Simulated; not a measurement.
# As2Cd2Y, a composed functional: a self-consistent calculation at fixed positions

Program: an electronic-structure code (development build), plane waves with its own PAW datasets. The cell is a known structure type with other elements put in, then strained and with its atoms displaced. It was generated, and needn't be a real material.

## Input

Lengths are in Å, energies in eV and positions fractional. Keys for the starting density, mixing and convergence are left out.

```yaml
crystal:
  lattice:
    - [4.398179, 0.014983, 0.105242]
    - [-2.186114, 3.681107, -0.054167]
    - [0.172183, -0.00292, 7.487587]
  atoms:
    - { symbol: As, position: [0.320965, 0.632292, 0.245493] }
    - { symbol: As, position: [0.690681, 0.32572, 0.772195] }
    - { symbol: Cd, position: [0.325051, 0.670185, 0.627102] }
    - { symbol: Cd, position: [0.658166, 0.321962, 0.360415] }
    - { symbol: "Y", position: [0.998554, 0.016963, 0.999409] }
kpoints:
  mp_grid: { grid: [3, 3, 2], shift: [0, 0, 0] }
magnetization:
  spin_polarized: false
scf:
  occupations: { method: fermi_dirac }
hamiltonian:
  pseudopotentials: { kind: paw }
  xc:
    exchange: hjs_pbesol
    correlation: pbesol
    exx: { coeff: 0.314, omega: 0.28 }
basis:
  ecutwfc: 420
```

## Result

The hybrid ran on the mesh above. Its free energy and density were then corrected to a 5×5×3 mesh, by adding the change that a PBEsol run showed between the two meshes.

- Free energy: -29904.2356 eV per cell, -5980.8471 eV per atom (its zero depends on the PAW datasets)
- Valence electrons: 81
- k-points at the start of the run: 10
- Spin: not polarised

Electrons near each atom are the smooth valence density's integral over a sphere (radii in Å: As 1.40, Cd 1.40, Y 1.40). The spheres may overlap, only waves up to 11 Å⁻¹ are summed, and the values aren't ionic charges.

| Atom | Electrons |
|---|---|
| As 1 | 14.19 |
| As 2 | 14.16 |
| Cd 3 | 18.75 |
| Cd 4 | 18.79 |
| Y 5 | 8.73 |

Long-wave Fourier components of the smooth valence density, as its integral over the cell times exp(-iG·r), in electrons:

| h k l | d, Å | Re | Im |
|---|---|---|---|
| 0 0 1 | 7.481 | -13.0 | -1.06 |
| 1 0 0 | 3.787 | -18.0 | -0.38 |
| 1 -1 0 | 3.764 | -22.0 | 2.33 |
| 0 0 2 | 3.741 | -19.2 | 2.32 |
| 0 1 0 | 3.688 | -20.5 | -2.76 |
| 1 0 1 | 3.434 | 13.7 | 4.63 |
| 1 -1 1 | 3.419 | 15.3 | -3.70 |
| 1 0 -1 | 3.326 | 15.8 | 0.28 |
| 0 1 -1 | 3.310 | 15.1 | -4.54 |
| 1 -1 -1 | 3.309 | 14.9 | 2.51 |
| 0 1 1 | 3.307 | 12.0 | 0.02 |
| 1 0 2 | 2.716 | -11.0 | -3.24 |
| 1 -1 2 | 2.709 | 38.6 | -0.48 |
| 0 1 -2 | 2.628 | -8.44 | 2.46 |

This state isn't known to be the ground state.
